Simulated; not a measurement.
# Cs2Sc2S2O5, r2SCAN: a self-consistent calculation at fixed positions

Program: an electronic-structure code (development build), plane waves with its own PAW datasets. The cell is a known structure type with other elements put in, at an estimated volume. It was generated, and needn't be a real material.

## Input

Lengths are in Å, energies in eV and positions fractional. Keys for the starting density, mixing and convergence are left out.

```yaml
crystal:
  lattice:
    - [0.0, 4.097254, 0.0]
    - [4.097254, 0.0, 0.0]
    - [2.048627, 2.048627, -12.318583]
  atoms:
    - { symbol: Cs, position: [0.16616, 0.16616, 0.66768] }
    - { symbol: Cs, position: [0.83384, 0.83384, 0.33232] }
    - { symbol: Sc, position: [0.57811, 0.57811, 0.84378] }
    - { symbol: Sc, position: [0.42189, 0.42189, 0.15622] }
    - { symbol: S, position: [0.70368, 0.70368, 0.59264] }
    - { symbol: S, position: [0.29632, 0.29632, 0.40736] }
    - { symbol: O, position: [0.5, 0.5, 0.0] }
    - { symbol: O, position: [0.0975, 0.5975, 0.805] }
    - { symbol: O, position: [0.5975, 0.0975, 0.805] }
    - { symbol: O, position: [0.9025, 0.4025, 0.195] }
    - { symbol: O, position: [0.4025, 0.9025, 0.195] }
kpoints:
  mp_grid: { grid: [5, 5, 2], shift: [0.5, 0.5, 0.5] }
magnetization:
  spin_polarized: false
scf:
  occupations: { method: cold, width: 0.0683 }
  lower_state_search: "off"
hamiltonian:
  pseudopotentials: { kind: paw }
  xc: r2scan
basis:
  ecutwfc: 500
```

## Result

- Free energy: -20307.6617 eV per cell, -1846.1511 eV per atom (its zero depends on the PAW datasets)
- Energy extrapolated to zero smearing: -20307.6621 eV per cell
- Valence electrons: 82
- k-points at the start of the run: 15
- Spin: not polarised

Electrons near each atom are the smooth valence density's integral over a sphere (radii in Å: Cs 1.40, Sc 1.40, S 1.32, O 0.95). The spheres may overlap, only waves up to 11 Å⁻¹ are summed, and the values aren't ionic charges.

| Atom | Electrons |
|---|---|
| Cs 1 | 6.73 |
| Cs 2 | 6.73 |
| Sc 3 | 10.06 |
| Sc 4 | 10.06 |
| S 5 | 5.03 |
| S 6 | 5.03 |
| O 7 | 5.65 |
| O 8 | 5.57 |
| O 9 | 5.57 |
| O 10 | 5.57 |
| O 11 | 5.57 |

Long-wave Fourier components of the smooth valence density, as its integral over the cell times exp(-iG·r), in electrons:

| h k l | d, Å | Re | Im |
|---|---|---|---|
| 0 0 1 | 12.319 | 7.92 | 0.00 |
| 0 0 2 | 6.159 | -21.7 | 0.00 |
| 0 0 3 | 4.106 | -16.9 | 0.00 |
| 0 1 0 | 4.042 | -16.2 | 0.00 |
| 0 1 1 | 4.042 | -16.2 | 0.00 |
| 1 0 0 | 4.042 | -16.2 | 0.00 |
| 1 0 1 | 4.042 | -16.2 | 0.00 |
| 0 1 2 | 3.666 | -9.54 | 0.00 |
| 0 1 -1 | 3.666 | -9.54 | 0.00 |
| 1 0 2 | 3.666 | -9.54 | 0.00 |
| 1 0 -1 | 3.666 | -9.54 | 0.00 |
| 0 1 3 | 3.150 | 3.14 | 0.00 |
| 0 1 -2 | 3.150 | 3.14 | 0.00 |
| 1 0 3 | 3.150 | 3.14 | 0.00 |

This state isn't known to be the ground state.
